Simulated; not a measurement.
# KMo6S8, PBE: a self-consistent calculation at fixed positions

Program: an electronic-structure code (development build), plane waves with its own PAW datasets. The cell is a known structure type with other elements put in, at an estimated volume. It was generated, and needn't be a real material.

## Input

Lengths are in Å, energies in eV and positions fractional. Keys for the starting density, mixing and convergence are left out.

```yaml
crystal:
  lattice:
    - [6.708158, 0.0, 0.0]
    - [0.168348, 6.706047, 0.0]
    - [0.168348, 0.164168, 6.704038]
  atoms:
    - { symbol: K, position: [0.0, 0.0, 0.0] }
    - { symbol: Mo, position: [0.23479, 0.56589, 0.41741] }
    - { symbol: Mo, position: [0.41741, 0.23479, 0.56589] }
    - { symbol: Mo, position: [0.56589, 0.41741, 0.23479] }
    - { symbol: Mo, position: [0.76521, 0.43411, 0.58259] }
    - { symbol: Mo, position: [0.58259, 0.76521, 0.43411] }
    - { symbol: Mo, position: [0.43411, 0.58259, 0.76521] }
    - { symbol: S, position: [0.1233, 0.3907, 0.7365] }
    - { symbol: S, position: [0.7365, 0.1233, 0.3907] }
    - { symbol: S, position: [0.3907, 0.7365, 0.1233] }
    - { symbol: S, position: [0.8767, 0.6093, 0.2635] }
    - { symbol: S, position: [0.2635, 0.8767, 0.6093] }
    - { symbol: S, position: [0.6093, 0.2635, 0.8767] }
    - { symbol: S, position: [0.2512, 0.2512, 0.2512] }
    - { symbol: S, position: [0.7488, 0.7488, 0.7488] }
kpoints:
  mp_grid: { grid: [3, 3, 3], shift: [0.5, 0.5, 0.5] }
magnetization:
  spin_polarized: false
scf:
  occupations: { method: cold, width: 0.2328 }
  lower_state_search: "off"
hamiltonian:
  pseudopotentials: { kind: paw }
  xc: pbe
basis:
  ecutwfc: 420
```

## Result

- Free energy: -38502.1165 eV per cell, -2566.8078 eV per atom (its zero depends on the PAW datasets)
- Energy extrapolated to zero smearing: -38502.1281 eV per cell
- Valence electrons: 141
- k-points at the start of the run: 6
- Spin: not polarised

Electrons near each atom are the smooth valence density's integral over a sphere (radii in Å: K 1.40, Mo 1.40, S 1.32). The spheres may overlap, only waves up to 11 Å⁻¹ are summed, and the values aren't ionic charges.

| Atom | Electrons |
|---|---|
| K 1 | 7.86 |
| Mo 2 | 12.87 |
| Mo 3 | 12.87 |
| Mo 4 | 12.87 |
| Mo 5 | 12.87 |
| Mo 6 | 12.87 |
| Mo 7 | 12.87 |
| S 8 | 5.44 |
| S 9 | 5.44 |
| S 10 | 5.44 |
| S 11 | 5.44 |
| S 12 | 5.44 |
| S 13 | 5.44 |
| S 14 | 5.50 |
| S 15 | 5.50 |

Long-wave Fourier components of the smooth valence density, as its integral over the cell times exp(-iG·r), in electrons:

| h k l | d, Å | Re | Im |
|---|---|---|---|
| 1 0 0 | 6.704 | -35.1 | 0.00 |
| 0 0 1 | 6.704 | -35.1 | 0.00 |
| 0 1 0 | 6.704 | -35.1 | 0.00 |
| 0 1 1 | 4.800 | 17.0 | 0.00 |
| 1 0 1 | 4.800 | 17.0 | 0.00 |
| 1 1 0 | 4.800 | 17.0 | 0.00 |
| 1 -1 0 | 4.684 | 14.4 | 0.00 |
| 0 1 -1 | 4.684 | 14.4 | 0.00 |
| 1 0 -1 | 4.684 | 14.4 | 0.00 |
| 1 1 1 | 3.969 | 17.5 | 0.00 |
| 1 1 -1 | 3.839 | 9.00 | 0.00 |
| 1 -1 1 | 3.839 | 9.00 | 0.00 |
| 1 -1 -1 | 3.839 | 9.00 | 0.00 |
| 2 0 0 | 3.352 | -1.86 | 0.00 |

This state isn't known to be the ground state.
